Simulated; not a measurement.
# Li2La2Si2O8, a composed functional: a self-consistent calculation at fixed positions

Program: an electronic-structure code (development build), plane waves with its own PAW datasets. The cell is a known structure type with other elements put in, then strained and with its atoms displaced. It was generated, and needn't be a real material.

## Input

Lengths are in Å, energies in eV and positions fractional. Keys for the starting density, mixing and convergence are left out.

```yaml
crystal:
  lattice:
    - [3.840267, -0.044693, 0.02025]
    - [-0.044693, 3.750221, 0.043379]
    - [0.064869, 0.138963, 12.327892]
  atoms:
    - { symbol: Li, position: [0.025041, 0.969792, 0.997047] }
    - { symbol: Li, position: [0.491062, 0.531435, 0.017722] }
    - { symbol: La, position: [0.945065, 0.457651, 0.392782] }
    - { symbol: La, position: [0.430873, 0.991911, 0.614865] }
    - { symbol: Si, position: [0.950327, 0.494934, 0.795051] }
    - { symbol: Si, position: [0.51449, 0.036452, 0.204694] }
    - { symbol: O, position: [0.982316, 0.017319, 0.757848] }
    - { symbol: O, position: [0.492906, 0.491945, 0.762533] }
    - { symbol: O, position: [0.498109, 0.564212, 0.251677] }
    - { symbol: O, position: [0.992163, 0.991217, 0.239285] }
    - { symbol: O, position: [0.035437, 0.518569, 0.586773] }
    - { symbol: O, position: [0.504574, 0.018138, 0.399982] }
    - { symbol: O, position: [0.008017, 0.472184, 0.950708] }
    - { symbol: O, position: [0.49141, 0.000232, 0.042283] }
kpoints:
  mp_grid: { grid: [5, 5, 2], shift: [0.0, 0.0, 0.0] }
magnetization:
  spin_polarized: false
scf:
  occupations: { method: fermi_dirac }
  lower_state_search: "off"
hamiltonian:
  pseudopotentials: { kind: paw }
  xc:
    exchange: { pbe: { weight: 1.0, kappa: 1.22, mu: 0.2299 } }
    correlation: lda
basis:
  ecutwfc: 420
```

## Result

- Free energy: -19022.9005 eV per cell, -1358.7786 eV per atom (its zero depends on the PAW datasets)
- Energy extrapolated to zero smearing: -19022.8982 eV per cell
- Valence electrons: 84
- k-points at the start of the run: 26
- Spin: not polarised

Electrons near each atom are the smooth valence density's integral over a sphere (radii in Å: Li 1.40, La 1.40, Si 1.40, O 0.95). The spheres may overlap, only waves up to 11 Å⁻¹ are summed, and the values aren't ionic charges.

| Atom | Electrons |
|---|---|
| Li 1 | 3.64 |
| Li 2 | 3.68 |
| La 3 | 8.25 |
| La 4 | 8.24 |
| Si 5 | 4.03 |
| Si 6 | 3.80 |
| O 7 | 5.76 |
| O 8 | 5.75 |
| O 9 | 5.75 |
| O 10 | 5.72 |
| O 11 | 5.71 |
| O 12 | 5.68 |
| O 13 | 5.67 |
| O 14 | 5.68 |

Long-wave Fourier components of the smooth valence density, as its integral over the cell times exp(-iG·r), in electrons:

| h k l | d, Å | Re | Im |
|---|---|---|---|
| 0 0 1 | 12.325 | -5.11 | -0.09 |
| 0 0 2 | 6.162 | -5.26 | 1.07 |
| 0 0 3 | 4.108 | 13.8 | -0.22 |
| 1 0 0 | 3.839 | -0.08 | -1.32 |
| 0 1 0 | 3.749 | 0.61 | -0.18 |
| 1 0 1 | 3.677 | 2.61 | 5.18 |
| 1 0 -1 | 3.654 | -3.15 | -4.45 |
| 0 1 1 | 3.610 | 2.11 | -3.71 |
| 0 1 -1 | 3.564 | -0.78 | 4.99 |
| 1 0 2 | 3.275 | -3.70 | 3.51 |
| 1 0 -2 | 3.243 | 5.61 | -7.57 |
| 0 1 2 | 3.236 | 1.88 | -8.24 |
| 0 1 -2 | 3.170 | -4.01 | 5.46 |
| 0 0 4 | 3.081 | 11.8 | -1.87 |

This state isn't known to be the ground state.
